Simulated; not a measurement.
# Ag2Be4Tl2Br4, r2SCAN: a self-consistent calculation at fixed positions

Program: an electronic-structure code (development build), plane waves with its own PAW datasets. The cell is a stack of two films. It was generated, and needn't be a real material.

## Input

Lengths are in Å, energies in eV and positions fractional. Keys for the starting density, mixing and convergence are left out.

```yaml
crystal:
  lattice:
    - [4.409604, -0.090595, -0.028924]
    - [0.140361, -6.663001, 0.153623]
    - [-0.063366, -0.217224, 9.245312]
  atoms:
    - { symbol: Ag, position: [0.520628, 0.723717, 0.168314] }
    - { symbol: Ag, position: [0.956584, 0.964015, 0.171068] }
    - { symbol: Be, position: [0.730114, 0.322651, 0.165765] }
    - { symbol: Be, position: [0.9538, 0.588852, 0.040845] }
    - { symbol: Be, position: [0.4702, 0.098247, 0.053908] }
    - { symbol: Be, position: [0.240254, 0.36963, 0.203455] }
    - { symbol: Tl, position: [0.589335, 0.006904, 0.339908] }
    - { symbol: Tl, position: [0.159069, 0.806913, 0.714654] }
    - { symbol: Br, position: [0.644699, 0.645227, 0.504361] }
    - { symbol: Br, position: [0.099477, 0.487996, 0.891511] }
    - { symbol: Br, position: [0.183945, 0.141245, 0.509823] }
    - { symbol: Br, position: [0.692181, 0.976513, 0.884421] }
kpoints:
  mp_grid: { grid: [4, 3, 2], shift: [0.0, 0.5, 0.0] }
magnetization:
  spin_polarized: false
scf:
  occupations: { method: fermi_dirac }
  lower_state_search: "off"
hamiltonian:
  pseudopotentials: { kind: paw }
  xc: r2scan
basis:
  ecutwfc: 500
```

## Result

- Free energy: -49665.4556 eV per cell, -4138.7880 eV per atom (its zero depends on the PAW datasets)
- Energy extrapolated to zero smearing: -49665.4115 eV per cell
- Valence electrons: 100
- k-points at the start of the run: 14
- Spin: not polarised

Electrons near each atom are the smooth valence density's integral over a sphere (radii in Å: Ag 1.40, Be 1.31, Tl 1.40, Br 1.40). The spheres may overlap, only waves up to 11 Å⁻¹ are summed, and the values aren't ionic charges.

| Atom | Electrons |
|---|---|
| Ag 1 | 18.24 |
| Ag 2 | 18.45 |
| Be 3 | 1.80 |
| Be 4 | 2.67 |
| Be 5 | 2.00 |
| Be 6 | 1.53 |
| Tl 7 | 11.64 |
| Tl 8 | 11.32 |
| Br 9 | 6.09 |
| Br 10 | 6.42 |
| Br 11 | 6.14 |
| Br 12 | 6.23 |

Long-wave Fourier components of the smooth valence density, as its integral over the cell times exp(-iG·r), in electrons:

| h k l | d, Å | Re | Im |
|---|---|---|---|
| 0 0 1 | 9.237 | 10.0 | -25.5 |
| 0 1 0 | 6.653 | 27.2 | 28.9 |
| 0 1 1 | 5.523 | 4.51 | -8.44 |
| 0 1 -1 | 5.282 | -6.31 | 22.3 |
| 0 0 2 | 4.619 | -18.1 | -16.8 |
| 1 0 0 | 4.406 | -2.25 | 4.52 |
| 1 0 -1 | 4.000 | -10.6 | -8.65 |
| 1 0 1 | 3.954 | 20.3 | 16.2 |
| 0 1 2 | 3.880 | 4.27 | -18.3 |
| 1 1 0 | 3.747 | 5.03 | -2.06 |
| 0 1 -2 | 3.713 | -29.3 | -12.1 |
| 1 -1 0 | 3.604 | 8.68 | 15.7 |
| 1 1 1 | 3.489 | -1.13 | 3.78 |
| 1 1 -1 | 3.456 | 12.1 | 5.44 |

This state isn't known to be the ground state.
